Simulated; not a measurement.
# MgNa2As2, PBE: a self-consistent calculation at fixed positions

Program: an electronic-structure code (development build), plane waves with its own PAW datasets. The cell is a crystal's, with a point defect. It was generated, and needn't be a real material.

## Input

Lengths are in Å, energies in eV and positions fractional. Keys for the starting density, mixing and convergence are left out.

```yaml
crystal:
  lattice:
    - [4.379521, -0.006732, -0.004168]
    - [-0.006732, 4.41251, -0.013383]
    - [-0.006728, -0.021604, 7.037562]
  atoms:
    - { symbol: Mg, position: [0.982255, 0.993033, 0.001264] }
    - { symbol: Na, position: [0.509117, 0.009958, 0.665401] }
    - { symbol: Na, position: [0.996957, 0.493931, 0.360595] }
    - { symbol: As, position: [0.500211, 0.974739, 0.219881] }
    - { symbol: As, position: [0.014497, 0.495719, 0.784295] }
kpoints:
  mp_grid: { grid: [4, 4, 3], shift: [0.0, 0.0, 0.0] }
magnetization:
  spin_polarized: false
scf:
  occupations: { method: fermi_dirac, width: 0.0457 }
  lower_state_search: "off"
hamiltonian:
  pseudopotentials: { kind: paw }
  xc: pbe
basis:
  ecutwfc: 420
```

## Result

- Free energy: -14609.9365 eV per cell, -2921.9873 eV per atom (its zero depends on the PAW datasets)
- Energy extrapolated to zero smearing: -14609.9227 eV per cell
- Valence electrons: 58
- k-points at the start of the run: 26
- Spin: not polarised

Electrons near each atom are the smooth valence density's integral over a sphere (radii in Å: Mg 1.40, Na 1.40, As 1.40). The spheres may overlap, only waves up to 11 Å⁻¹ are summed, and the values aren't ionic charges.

| Atom | Electrons |
|---|---|
| Mg 1 | 8.99 |
| Na 2 | 8.23 |
| Na 3 | 8.22 |
| As 4 | 13.87 |
| As 5 | 13.88 |

Long-wave Fourier components of the smooth valence density, as its integral over the cell times exp(-iG·r), in electrons:

| h k l | d, Å | Re | Im |
|---|---|---|---|
| 0 0 1 | 7.037 | 5.22 | 0.64 |
| 0 1 0 | 4.412 | 7.97 | 1.22 |
| 1 0 0 | 4.380 | 8.05 | 0.38 |
| 0 1 -1 | 3.749 | 6.09 | 11.7 |
| 0 1 1 | 3.728 | 10.6 | -9.63 |
| 1 0 -1 | 3.721 | 6.17 | -10.2 |
| 1 0 1 | 3.715 | 7.75 | 10.9 |
| 0 0 2 | 3.519 | -17.5 | 1.18 |
| 1 -1 0 | 3.113 | -26.6 | 3.42 |
| 1 1 0 | 3.104 | -26.6 | 0.59 |
| 1 -1 1 | 2.850 | 11.1 | 0.25 |
| 1 1 -1 | 2.846 | 13.4 | 1.46 |
| 1 -1 -1 | 2.844 | 9.99 | 1.60 |
| 1 1 1 | 2.834 | 7.39 | 0.09 |

This state isn't known to be the ground state.
